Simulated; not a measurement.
# Al4Ir4Ce4, a composed functional: a self-consistent calculation at fixed positions

Program: an electronic-structure code (development build), plane waves with its own PAW datasets. The cell is a known structure type with other elements put in, at an estimated volume. It was generated, and needn't be a real material.

## Input

Lengths are in Å, energies in eV and positions fractional. Keys for the starting density, mixing and convergence are left out.

```yaml
crystal:
  lattice:
    - [7.214142, 0.0, 0.0]
    - [0.0, 4.476673, 0.0]
    - [0.0, 0.0, 7.789871]
  atoms:
    - { symbol: Al, position: [0.1452, 0.25, 0.0688] }
    - { symbol: Al, position: [0.3548, 0.75, 0.5688] }
    - { symbol: Al, position: [0.6452, 0.25, 0.4312] }
    - { symbol: Al, position: [0.8548, 0.75, 0.9312] }
    - { symbol: Ir, position: [0.2848, 0.25, 0.3889] }
    - { symbol: Ir, position: [0.2152, 0.75, 0.8889] }
    - { symbol: Ir, position: [0.7848, 0.25, 0.1111] }
    - { symbol: Ir, position: [0.7152, 0.75, 0.6111] }
    - { symbol: Ce, position: [0.0287, 0.25, 0.6819] }
    - { symbol: Ce, position: [0.4713, 0.75, 0.1819] }
    - { symbol: Ce, position: [0.5287, 0.25, 0.8181] }
    - { symbol: Ce, position: [0.9713, 0.75, 0.3181] }
kpoints:
  mp_grid: { grid: [3, 4, 3], shift: [0.0, 0.5, 0.5] }
magnetization:
  spin_polarized: false
scf:
  occupations: { method: fermi_dirac }
  lower_state_search: "off"
hamiltonian:
  pseudopotentials: { kind: paw }
  xc: { exchange: { b88: 0.86, rpbe: 0.14 }, correlation: pbe }
basis:
  ecutwfc: 420
```

## Result

- Free energy: -76449.5574 eV per cell, -6370.7964 eV per atom (its zero depends on the PAW datasets)
- Energy extrapolated to zero smearing: -76449.1883 eV per cell
- Valence electrons: 128
- k-points at the start of the run: 8
- Spin: not polarised

Electrons near each atom are the smooth valence density's integral over a sphere (radii in Å: Al 1.40, Ir 1.40, Ce 1.40). The spheres may overlap, only waves up to 11 Å⁻¹ are summed, and the values aren't ionic charges.

| Atom | Electrons |
|---|---|
| Al 1 | 2.22 |
| Al 2 | 2.22 |
| Al 3 | 2.22 |
| Al 4 | 2.22 |
| Ir 5 | 16.00 |
| Ir 6 | 16.00 |
| Ir 7 | 16.00 |
| Ir 8 | 16.00 |
| Ce 9 | 9.38 |
| Ce 10 | 9.38 |
| Ce 11 | 9.38 |
| Ce 12 | 9.38 |

Long-wave Fourier components of the smooth valence density, as its integral over the cell times exp(-iG·r), in electrons:

| h k l | d, Å | Re | Im |
|---|---|---|---|
| 1 0 1 | 5.293 | -0.38 | 0.00 |
| 1 0 -1 | 5.293 | -0.38 | 0.00 |
| 0 0 2 | 3.895 | -5.81 | 0.00 |
| 0 1 1 | 3.881 | -9.69 | 0.00 |
| 0 1 -1 | 3.881 | 9.69 | 0.00 |
| 2 0 0 | 3.607 | -21.1 | 0.00 |
| 1 0 2 | 3.427 | 38.3 | 0.00 |
| 1 0 -2 | 3.427 | -38.3 | 0.00 |
| 1 1 1 | 3.418 | 32.9 | 0.00 |
| 1 1 -1 | 3.418 | 32.9 | 0.00 |
| 1 -1 1 | 3.418 | -32.9 | 0.00 |
| 1 -1 -1 | 3.418 | -32.9 | 0.00 |
| 2 0 1 | 3.273 | 17.4 | 0.00 |
| 2 0 -1 | 3.273 | -17.4 | 0.00 |

This state isn't known to be the ground state.
